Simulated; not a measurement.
# Ba2In4Ir2, PBE: a self-consistent calculation at fixed positions

Program: an electronic-structure code (development build), plane waves with its own PAW datasets. The cell matches entry 7222797 of the Crystallography Open Database, at 1.007 times its volume per atom.

## Input

Lengths are in Å, energies in eV and positions fractional. Keys for the starting density, mixing and convergence are left out.

```yaml
crystal:
  lattice:
    - [4.443947, 0.0, 0.0]
    - [2.221973, -5.770715, 0.0]
    - [0.0, 0.0, -8.079903]
  atoms:
    - { symbol: Ba, position: [0.05421, 0.89158, 0.75] }
    - { symbol: Ba, position: [0.94579, 0.10842, 0.25] }
    - { symbol: In, position: [0.33619, 0.32762, 0.94503] }
    - { symbol: In, position: [0.66381, 0.67238, 0.44503] }
    - { symbol: In, position: [0.66381, 0.67238, 0.05497] }
    - { symbol: In, position: [0.33619, 0.32762, 0.55497] }
    - { symbol: Ir, position: [0.78136, 0.43728, 0.75] }
    - { symbol: Ir, position: [0.21864, 0.56272, 0.25] }
kpoints:
  mp_grid: { grid: [4, 3, 3], shift: [0.0, 0.5, 0.0] }
magnetization:
  spin_polarized: false
scf:
  occupations: { method: fermi_dirac, width: 0.1324 }
  lower_state_search: "off"
hamiltonian:
  pseudopotentials: { kind: paw }
  xc: pbe
basis:
  ecutwfc: 420
```

## Result

- Free energy: -58164.2281 eV per cell, -7270.5285 eV per atom (its zero depends on the PAW datasets)
- Energy extrapolated to zero smearing: -58164.1243 eV per cell
- Valence electrons: 106
- k-points at the start of the run: 14
- Spin: not polarised

Electrons near each atom are the smooth valence density's integral over a sphere (radii in Å: Ba 1.40, In 1.40, Ir 1.40). The spheres may overlap, only waves up to 11 Å⁻¹ are summed, and the values aren't ionic charges.

| Atom | Electrons |
|---|---|
| Ba 1 | 7.42 |
| Ba 2 | 7.42 |
| In 3 | 11.55 |
| In 4 | 11.55 |
| In 5 | 11.55 |
| In 6 | 11.55 |
| Ir 7 | 15.95 |
| Ir 8 | 15.95 |

Long-wave Fourier components of the smooth valence density, as its integral over the cell times exp(-iG·r), in electrons:

| h k l | d, Å | Re | Im |
|---|---|---|---|
| 0 1 0 | 5.771 | -36.6 | 0.00 |
| 0 1 1 | 4.696 | 14.9 | 0.00 |
| 0 1 -1 | 4.696 | -14.9 | 0.00 |
| 1 0 0 | 4.147 | -4.45 | 0.00 |
| 1 1 0 | 4.147 | -4.45 | 0.00 |
| 0 0 2 | 4.040 | -6.92 | 0.00 |
| 1 0 1 | 3.689 | -9.96 | 0.00 |
| 1 0 -1 | 3.689 | 9.96 | 0.00 |
| 1 1 1 | 3.689 | 9.96 | 0.00 |
| 1 1 -1 | 3.689 | -9.96 | 0.00 |
| 0 1 2 | 3.309 | 2.18 | 0.00 |
| 0 1 -2 | 3.309 | 2.18 | 0.00 |
| 1 2 0 | 2.909 | 21.8 | 0.00 |
| 1 -1 0 | 2.909 | 21.9 | 0.00 |

This state isn't known to be the ground state.
